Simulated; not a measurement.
# WPd, r2SCAN: a self-consistent calculation at fixed positions

Program: an electronic-structure code (development build), plane waves with its own PAW datasets. The system is an isolated atom, molecule or cluster in a periodic box.

## Input

Lengths are in Å, energies in eV and positions fractional. Keys for the starting density, mixing and convergence are left out.

```yaml
crystal:
  lattice:
    - [11.054707, 0.0, 0.0]
    - [0.0, 11.613758, 0.0]
    - [0.0, 0.0, 10.070465]
  atoms:
    - { symbol: W, position: [0.377724186, 0.657823712, 0.395700039], spin: 4.0 }
    - { symbol: Pd, position: [0.622275814, 0.342176288, 0.604299961], spin: -2.0 }
kpoints:
  mp_grid: { grid: [1, 1, 1], shift: [0.0, 0.0, 0.0] }
magnetization:
  spin_polarized: true
scf:
  occupations: { method: gaussian, width: 0.0138 }
hamiltonian:
  pseudopotentials: { kind: paw }
  xc: r2scan
basis:
  ecutwfc: 500
```

## Result

- Free energy: -17371.0257 eV per cell, -8685.5129 eV per atom (its zero depends on the PAW datasets)
- Energy extrapolated to zero smearing: -17371.0257 eV per cell
- Valence electrons: 32
- k-points at the start of the run: 1
- Spin: collinear
- Total spin moment of the cell: about 6.0 μB

Electrons near each atom are the smooth valence density's integral over a sphere (radii in Å: W 1.40, Pd 1.40). The spheres may overlap, only waves up to 11 Å⁻¹ are summed, and the values aren't ionic charges. The spin moments are the program's own, from other spheres that don't overlap.

| Atom | Electrons | Spin moment, μB |
|---|---|---|
| W 1 | 12.08 | 5.64 |
| Pd 2 | 17.02 | 0.01 |

Long-wave Fourier components of the smooth valence density, as its integral over the cell times exp(-iG·r), in electrons:

| h k l | d, Å | Re | Im |
|---|---|---|---|
| 0 1 0 | 11.614 | -16.8 | -3.47 |
| 1 0 0 | 11.055 | -22.0 | 2.89 |
| 0 0 1 | 10.070 | -24.1 | 2.55 |
| 1 1 0 | 8.007 | 28.8 | 0.94 |
| 1 -1 0 | 8.007 | -5.53 | -4.18 |
| 0 1 1 | 7.609 | 27.6 | 1.41 |
| 0 1 -1 | 7.609 | -2.21 | 4.27 |
| 1 0 1 | 7.445 | 4.28 | -4.24 |
| 1 0 -1 | 7.445 | 28.9 | -0.48 |
| 1 1 1 | 6.268 | -25.5 | 1.83 |
| 1 1 -1 | 6.268 | -17.9 | -3.36 |
| 1 -1 1 | 6.268 | 21.0 | 2.90 |
| 1 -1 -1 | 6.268 | -12.6 | 3.89 |
| 0 2 0 | 5.807 | -11.0 | 4.02 |

This state isn't known to be the ground state.
